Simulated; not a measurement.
# YOs2Si2, a composed functional: a self-consistent calculation at fixed positions

Program: an electronic-structure code (development build), plane waves with its own PAW datasets. The cell matches entry 1538234 of the Crystallography Open Database, at 1.023 times its volume per atom.

## Input

Lengths are in Å, energies in eV and positions fractional. Keys for the starting density, mixing and convergence are left out.

```yaml
crystal:
  lattice:
    - [0.0, 4.166443, 0.0]
    - [4.166443, 0.0, 0.0]
    - [2.083222, 2.083222, -4.881773]
  atoms:
    - { symbol: "Y", position: [0.0, 0.0, 0.0] }
    - { symbol: Os, position: [0.75, 0.25, 0.5] }
    - { symbol: Os, position: [0.25, 0.75, 0.5] }
    - { symbol: Si, position: [0.375, 0.375, 0.25] }
    - { symbol: Si, position: [0.625, 0.625, 0.75] }
kpoints:
  mp_grid: { grid: [3, 3, 3], shift: [0, 0, 0] }
magnetization:
  spin_polarized: false
scf:
  occupations: { method: fermi_dirac }
hamiltonian:
  pseudopotentials: { kind: paw }
  xc:
    exchange: pbe
    correlation: pbe
    exx: [{ coeff: 0.334, omega: 0.514 }, { coeff: 0.056 }]
basis:
  ecutwfc: 420
```

## Result

The hybrid ran on the mesh above. Its free energy and density were then corrected to a 5×5×4 mesh, by adding the change that a PBE run showed between the two meshes.

- Free energy: -27900.4191 eV per cell, -5580.0838 eV per atom (its zero depends on the PAW datasets)
- Valence electrons: 51
- k-points at the start of the run: 6
- Spin: not polarised

Electrons near each atom are the smooth valence density's integral over a sphere (radii in Å: Y 1.40, Os 1.40, Si 1.40). The spheres may overlap, only waves up to 11 Å⁻¹ are summed, and the values aren't ionic charges.

| Atom | Electrons |
|---|---|
| Y 1 | 8.80 |
| Os 2 | 15.12 |
| Os 3 | 15.12 |
| Si 4 | 4.04 |
| Si 5 | 4.04 |

Long-wave Fourier components of the smooth valence density, as its integral over the cell times exp(-iG·r), in electrons:

| h k l | d, Å | Re | Im |
|---|---|---|---|
| 0 0 1 | 4.882 | -17.8 | 0.00 |
| 0 1 0 | 3.832 | 4.06 | 0.00 |
| 0 1 1 | 3.832 | 4.06 | 0.00 |
| 1 0 0 | 3.832 | 4.06 | 0.00 |
| 1 0 1 | 3.832 | 4.06 | 0.00 |
| 1 1 1 | 2.946 | -10.8 | 0.00 |
| 1 -1 0 | 2.946 | -10.8 | 0.00 |
| 0 1 2 | 2.565 | 5.13 | 0.00 |
| 1 0 2 | 2.565 | 5.13 | 0.00 |
| 0 1 -1 | 2.565 | 5.13 | 0.00 |
| 1 0 -1 | 2.565 | 5.13 | 0.00 |
| 1 1 0 | 2.522 | 18.9 | 0.00 |
| 1 1 2 | 2.522 | 18.9 | 0.00 |
| 1 -1 1 | 2.522 | 18.9 | 0.00 |

This state isn't known to be the ground state.
